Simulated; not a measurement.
# Ba4P4Co2, PBE +U: a self-consistent calculation at fixed positions

Program: an electronic-structure code (development build), plane waves with its own PAW datasets. The cell is a known structure type with other elements put in, at an estimated volume. It was generated, and needn't be a real material.

## Input

Lengths are in Å, energies in eV and positions fractional. Keys for the starting density, mixing and convergence are left out.

```yaml
crystal:
  lattice:
    - [0.0, 0.0, 6.507867]
    - [0.0, -6.724992, 0.0]
    - [6.607734, 3.362496, -3.253934]
  atoms:
    - { symbol: Ba, position: [0.36271, 0.06494, 0.72542] }
    - { symbol: Ba, position: [0.63729, 0.93506, 0.27458] }
    - { symbol: Ba, position: [0.86271, 0.66048, 0.72542] }
    - { symbol: Ba, position: [0.13729, 0.33952, 0.27458] }
    - { symbol: P, position: [0.11101, 0.81765, 0.22202] }
    - { symbol: P, position: [0.88899, 0.18235, 0.77798] }
    - { symbol: P, position: [0.61101, 0.40437, 0.22202] }
    - { symbol: P, position: [0.38899, 0.59563, 0.77798] }
    - { symbol: Co, position: [0.75, 0.5, 0.0], spin: 3.0 }
    - { symbol: Co, position: [0.25, 0.5, 0.0], spin: 3.0 }
kpoints:
  mp_grid: { grid: [3, 3, 3], shift: [0.0, 0.0, 0.0] }
magnetization:
  spin_polarized: true
scf:
  occupations: { method: fermi_dirac, width: 0.106 }
hamiltonian:
  pseudopotentials: { kind: paw }
  xc: pbe
  hubbard:
    sites: [{ species: Co, l: d, u_eff: 6.78 }]
    projectors: all-electron-ortho-atomic
basis:
  ecutwfc: 420
```

## Result

- Free energy: -37075.7097 eV per cell, -3707.5710 eV per atom (its zero depends on the PAW datasets)
- Energy extrapolated to zero smearing: -37075.6090 eV per cell
- Valence electrons: 94
- k-points at the start of the run: 8
- Spin: collinear
- Total spin moment of the cell: about 4.6 μB

Electrons near each atom are the smooth valence density's integral over a sphere (radii in Å: Ba 1.40, P 1.39, Co 1.39). The spheres may overlap, only waves up to 11 Å⁻¹ are summed, and the values aren't ionic charges. The spin moments are the program's own, from other spheres that don't overlap.

| Atom | Electrons | Spin moment, μB |
|---|---|---|
| Ba 1 | 7.40 | 0.00 |
| Ba 2 | 7.40 | 0.00 |
| Ba 3 | 7.40 | 0.00 |
| Ba 4 | 7.40 | 0.00 |
| P 5 | 4.37 | 0.05 |
| P 6 | 4.37 | 0.05 |
| P 7 | 4.37 | 0.05 |
| P 8 | 4.37 | 0.05 |
| Co 9 | 16.30 | 1.99 |
| Co 10 | 16.30 | 1.99 |

Long-wave Fourier components of the smooth valence density, as its integral over the cell times exp(-iG·r), in electrons:

| h k l | d, Å | Re | Im |
|---|---|---|---|
| 0 0 1 | 6.608 | 30.0 | 0.00 |
| 0 1 0 | 5.994 | -29.0 | 0.00 |
| 0 1 -1 | 5.994 | -29.0 | 0.00 |
| 1 -1 -1 | 3.817 | -8.06 | 0.00 |
| 1 1 0 | 3.817 | -8.06 | 0.00 |
| 1 1 -2 | 3.817 | 8.06 | 0.00 |
| 1 -1 1 | 3.817 | 8.06 | 0.00 |
| 0 1 1 | 3.685 | -30.7 | 0.00 |
| 0 1 -2 | 3.685 | -30.7 | 0.00 |
| 0 2 -1 | 3.362 | 4.83 | 0.00 |
| 0 0 2 | 3.304 | 2.56 | 0.00 |
| 2 0 -1 | 3.254 | -1.60 | 0.00 |
| 0 2 0 | 2.997 | 25.7 | 0.00 |
| 0 2 -2 | 2.997 | 25.7 | 0.00 |

This state isn't known to be the ground state.
